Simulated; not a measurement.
# PdRb2Cl6, a composed functional: a self-consistent calculation at fixed positions

Program: an electronic-structure code (development build), plane waves with its own PAW datasets. The cell is strained, with displaced atoms. It was generated, and needn't be a real material.

## Input

Lengths are in Å, energies in eV and positions fractional. Keys for the starting density, mixing and convergence are left out.

```yaml
crystal:
  lattice:
    - [-0.000671, 5.112653, 5.148439]
    - [5.080917, 0.011792, 5.135975]
    - [5.051646, 5.070918, 0.041063]
  atoms:
    - { symbol: Pd, position: [0.006904, 0.963297, 0.032321] }
    - { symbol: Rb, position: [0.245106, 0.251842, 0.264927] }
    - { symbol: Rb, position: [0.749777, 0.767107, 0.729237] }
    - { symbol: Cl, position: [0.730397, 0.25696, 0.247626] }
    - { symbol: Cl, position: [0.2238, 0.761937, 0.250652] }
    - { symbol: Cl, position: [0.251437, 0.766625, 0.75547] }
    - { symbol: Cl, position: [0.751648, 0.264173, 0.777772] }
    - { symbol: Cl, position: [0.244693, 0.235174, 0.742983] }
    - { symbol: Cl, position: [0.775684, 0.774218, 0.234089] }
kpoints:
  mp_grid: { grid: [3, 3, 3], shift: [0.5, 0.5, 0.0] }
magnetization:
  spin_polarized: false
scf:
  occupations: { method: fermi_dirac }
  lower_state_search: "off"
hamiltonian:
  pseudopotentials: { kind: paw }
  xc: { exchange: r2scan, correlation: pbe }
basis:
  ecutwfc: 500
```

## Result

- Free energy: -20053.8927 eV per cell, -2228.2103 eV per atom (its zero depends on the PAW datasets)
- Energy extrapolated to zero smearing: -20053.8881 eV per cell
- Valence electrons: 78
- k-points at the start of the run: 14
- Spin: not polarised

Electrons near each atom are the smooth valence density's integral over a sphere (radii in Å: Pd 1.40, Rb 1.40, Cl 1.28). The spheres may overlap, only waves up to 11 Å⁻¹ are summed, and the values aren't ionic charges.

| Atom | Electrons |
|---|---|
| Pd 1 | 17.27 |
| Rb 2 | 7.45 |
| Rb 3 | 7.45 |
| Cl 4 | 6.13 |
| Cl 5 | 6.27 |
| Cl 6 | 6.16 |
| Cl 7 | 6.14 |
| Cl 8 | 6.15 |
| Cl 9 | 6.32 |

Long-wave Fourier components of the smooth valence density, as the integral over the cell of the density times exp(-iG·r), in electrons:

| h k l | d, Å | Re | Im |
|---|---|---|---|
| 1 0 0 | 5.900 | 17.3 | -0.69 |
| 1 1 1 | 5.899 | 22.2 | -0.60 |
| 0 1 0 | 5.881 | 17.6 | 3.26 |
| 0 0 1 | 5.836 | 15.4 | -3.11 |
| 1 1 0 | 5.121 | 13.0 | 4.18 |
| 1 0 1 | 5.086 | 12.7 | -3.40 |
| 0 1 1 | 5.066 | 12.8 | 0.48 |
| 2 1 1 | 3.628 | 14.8 | 0.26 |
| 1 2 1 | 3.612 | 14.3 | 1.73 |
| 1 -1 0 | 3.600 | 13.9 | -5.61 |
| 1 0 -1 | 3.592 | 14.0 | 4.06 |
| 0 1 -1 | 3.590 | 13.0 | 4.95 |
| 1 1 2 | 3.579 | 14.2 | -0.61 |
| 2 2 1 | 3.095 | 12.2 | 2.06 |

This state isn't known to be the ground state.
